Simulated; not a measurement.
# Re2O6, r2SCAN: a self-consistent calculation at fixed positions

Program: an electronic-structure code (development build), plane waves with its own PAW datasets. The cell matches entry 1529828 of the Crystallography Open Database, at 0.967 times its volume per atom.

## Input

Lengths are in Å, energies in eV and positions fractional. Keys for the starting density, mixing and convergence are left out.

```yaml
crystal:
  lattice:
    - [4.79460618, 0.0, 0.0]
    - [-2.39730309, 4.15224961, 0.0]
    - [0.0, 0.0, 4.43065917]
  atoms:
    - { symbol: Re, position: [0.3333, 0.6667, 0.25] }
    - { symbol: Re, position: [0.6666, 0.3333, 0.75] }
    - { symbol: O, position: [0.3333, 0.0, 0.0] }
    - { symbol: O, position: [0.3333, 0.3333, 0.5] }
    - { symbol: O, position: [0.0, 0.3333, 0.0] }
    - { symbol: O, position: [0.6667, 0.0, 0.5] }
    - { symbol: O, position: [0.6667, 0.6667, 0.0] }
    - { symbol: O, position: [0.0, 0.6667, 0.5] }
kpoints:
  mp_grid: { grid: [4, 4, 4], shift: [0.0, 0.0, 0.5] }
magnetization:
  spin_polarized: false
scf:
  occupations: { method: gaussian, width: 0.0396 }
  lower_state_search: "off"
hamiltonian:
  pseudopotentials: { kind: paw }
  xc: r2scan
basis:
  ecutwfc: 500
```

## Result

- Free energy: -25169.7296 eV per cell, -3146.2162 eV per atom (its zero depends on the PAW datasets)
- Energy extrapolated to zero smearing: -25169.7265 eV per cell
- Valence electrons: 66
- k-points at the start of the run: 20
- Spin: not polarised

Electrons near each atom are the smooth valence density's integral over a sphere (radii in Å: Re 1.40, O 0.95). The spheres may overlap, only waves up to 11 Å⁻¹ are summed, and the values aren't ionic charges.

| Atom | Electrons |
|---|---|
| Re 1 | 14.30 |
| Re 2 | 14.30 |
| O 3 | 5.72 |
| O 4 | 5.72 |
| O 5 | 5.72 |
| O 6 | 5.72 |
| O 7 | 5.72 |
| O 8 | 5.72 |

Long-wave Fourier components of the smooth valence density, as the integral over the cell of the density times exp(-iG·r), in electrons:

| h k l | d, Å | Re | Im |
|---|---|---|---|
| 1 0 0 | 4.152 | -10.3 | 0.00 |
| 1 -1 0 | 4.152 | -10.3 | 0.00 |
| 0 1 0 | 4.152 | -10.3 | 0.00 |
| 1 0 1 | 3.030 | -13.9 | 0.00 |
| 1 0 -1 | 3.030 | 13.9 | 0.00 |
| 1 -1 1 | 3.030 | 13.9 | 0.00 |
| 1 -1 -1 | 3.030 | -13.9 | 0.00 |
| 0 1 1 | 3.030 | 13.9 | 0.00 |
| 0 1 -1 | 3.030 | -13.9 | 0.00 |
| 2 -1 0 | 2.397 | 1.15 | 0.01 |
| 1 1 0 | 2.397 | 1.15 | 0.00 |
| 1 -2 0 | 2.397 | 1.15 | 0.00 |
| 0 0 2 | 2.215 | 9.68 | 0.00 |
| 2 -1 1 | 2.108 | 0.00 | 16.7 |

This state isn't known to be the ground state.
